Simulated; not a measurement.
# NbP2S2, PBEsol with spin-orbit coupling: a self-consistent calculation at fixed positions

Program: an electronic-structure code (development build), plane waves with its own PAW datasets. The cell is a crystal's, with a point defect. It was generated, and needn't be a real material.

## Input

Lengths are in Å, energies in eV and positions fractional. Keys for the starting density, mixing and convergence are left out.

```yaml
crystal:
  lattice:
    - [-0.005866, -0.007182, 4.799728]
    - [3.524823, -0.009731, -0.004268]
    - [1.748531, 6.058594, -2.411027]
  atoms:
    - { symbol: Nb, position: [0.367725, 0.121577, 0.747854], spin: 1, spin_axis: [0.259, 0.89743, -0.35713] }
    - { symbol: P, position: [0.236938, 0.504984, 0.010583] }
    - { symbol: P, position: [0.769009, 0.474771, 0.020423] }
    - { symbol: S, position: [0.189209, 0.730289, 0.416197] }
    - { symbol: S, position: [0.792999, 0.223188, 0.531619] }
kpoints:
  mp_grid: { grid: [4, 5, 3], shift: [0.5, 0.5, 0.5] }
magnetization:
  noncollinear: true
  spin_orbit: true
scf:
  occupations: { method: fermi_dirac }
hamiltonian:
  pseudopotentials: { kind: paw_fr }
  xc: pbesol
basis:
  ecutwfc: 420
```

## Result

- Free energy: -7746.0729 eV per cell, -1549.2146 eV per atom (its zero depends on the PAW datasets)
- Energy extrapolated to zero smearing: -7746.0115 eV per cell
- Valence electrons: 35
- k-points at the start of the run: 60
- Spin: spinor wavefunctions, with every site's spin moment under 0.01 μB

Electrons near each atom are the smooth valence density's integral over a sphere (radii in Å: Nb 1.40, P 1.39, S 1.32). The spheres may overlap, only waves up to 11 Å⁻¹ are summed, and the values aren't ionic charges.

| Atom | Electrons |
|---|---|
| Nb 1 | 11.15 |
| P 2 | 4.38 |
| P 3 | 4.37 |
| S 4 | 5.05 |
| S 5 | 5.01 |

Long-wave Fourier components of the smooth valence density, as its integral over the cell times exp(-iG·r), in electrons:

| h k l | d, Å | Re | Im |
|---|---|---|---|
| 0 0 1 | 6.060 | -1.46 | 8.53 |
| 1 0 -1 | 4.467 | -6.12 | 6.30 |
| 1 0 0 | 4.458 | -3.08 | -6.69 |
| 0 1 0 | 3.390 | 1.35 | -5.46 |
| 0 1 1 | 3.380 | 2.86 | 6.24 |
| 1 0 -2 | 3.095 | 2.90 | 5.53 |
| 1 0 1 | 3.086 | 2.34 | -5.27 |
| 0 0 2 | 3.030 | 0.27 | 0.50 |
| 1 -1 -1 | 2.844 | -2.33 | -1.29 |
| 1 1 0 | 2.838 | -1.96 | 0.45 |
| 0 1 -1 | 2.663 | -7.94 | -4.40 |
| 0 1 2 | 2.649 | -8.93 | 2.98 |
| 1 -1 0 | 2.578 | -3.68 | -5.11 |
| 1 1 -1 | 2.576 | -3.95 | 5.33 |

This state isn't known to be the ground state.
